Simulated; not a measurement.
# Ge2Cd2Ba, r2SCAN: a self-consistent calculation at fixed positions

Program: an electronic-structure code (development build), plane waves with its own PAW datasets. The cell is strained, with displaced atoms. It was generated, and needn't be a real material.

## Input

Lengths are in Å, energies in eV and positions fractional. Keys for the starting density, mixing and convergence are left out.

```yaml
crystal:
  lattice:
    - [-0.050478, 4.854098, 0.018768]
    - [4.608254, -0.050478, 0.186986]
    - [2.050251, 2.378862, -5.540722]
  atoms:
    - { symbol: Ge, position: [0.365585, 0.427755, 0.231668] }
    - { symbol: Ge, position: [0.654304, 0.622191, 0.722861] }
    - { symbol: Cd, position: [0.727487, 0.18343, 0.516017] }
    - { symbol: Cd, position: [0.303246, 0.791585, 0.474871] }
    - { symbol: Ba, position: [0.991413, 0.014309, 0.983763] }
kpoints:
  mp_grid: { grid: [4, 4, 3], shift: [0.0, 0.0, 0.0] }
magnetization:
  spin_polarized: false
scf:
  occupations: { method: fermi_dirac }
  lower_state_search: "off"
hamiltonian:
  pseudopotentials: { kind: paw }
  xc: r2scan
basis:
  ecutwfc: 500
```

## Result

- Free energy: -31108.0988 eV per cell, -6221.6198 eV per atom (its zero depends on the PAW datasets)
- Energy extrapolated to zero smearing: -31108.0774 eV per cell
- Valence electrons: 78
- k-points at the start of the run: 26
- Spin: not polarised

Electrons near each atom are the smooth valence density's integral over a sphere (radii in Å: Ge 1.40, Cd 1.40, Ba 1.40). The spheres may overlap, only waves up to 11 Å⁻¹ are summed, and the values aren't ionic charges.

| Atom | Electrons |
|---|---|
| Ge 1 | 12.87 |
| Ge 2 | 12.96 |
| Cd 3 | 18.90 |
| Cd 4 | 18.87 |
| Ba 5 | 7.38 |

Long-wave Fourier components of the smooth valence density, as its integral over the cell times exp(-iG·r), in electrons:

| h k l | d, Å | Re | Im |
|---|---|---|---|
| 0 0 1 | 5.630 | -28.6 | -0.41 |
| 1 0 0 | 4.472 | -16.3 | 1.97 |
| 1 0 1 | 4.442 | -8.63 | -0.77 |
| 0 1 0 | 4.381 | -2.24 | 3.30 |
| 0 1 1 | 4.139 | -13.8 | -0.47 |
| 1 -1 0 | 3.374 | -4.67 | 7.47 |
| 1 1 1 | 3.301 | -1.59 | -1.56 |
| 0 1 -1 | 3.030 | 2.29 | -4.71 |
| 1 0 -1 | 2.982 | 28.2 | -4.54 |
| 1 -1 1 | 2.964 | 33.9 | -1.77 |
| 1 0 2 | 2.956 | 16.1 | 3.61 |
| 1 1 0 | 2.932 | 26.4 | -0.76 |
| 1 -1 -1 | 2.829 | 22.3 | -4.83 |
| 0 0 2 | 2.815 | 9.77 | -3.24 |

This state isn't known to be the ground state.
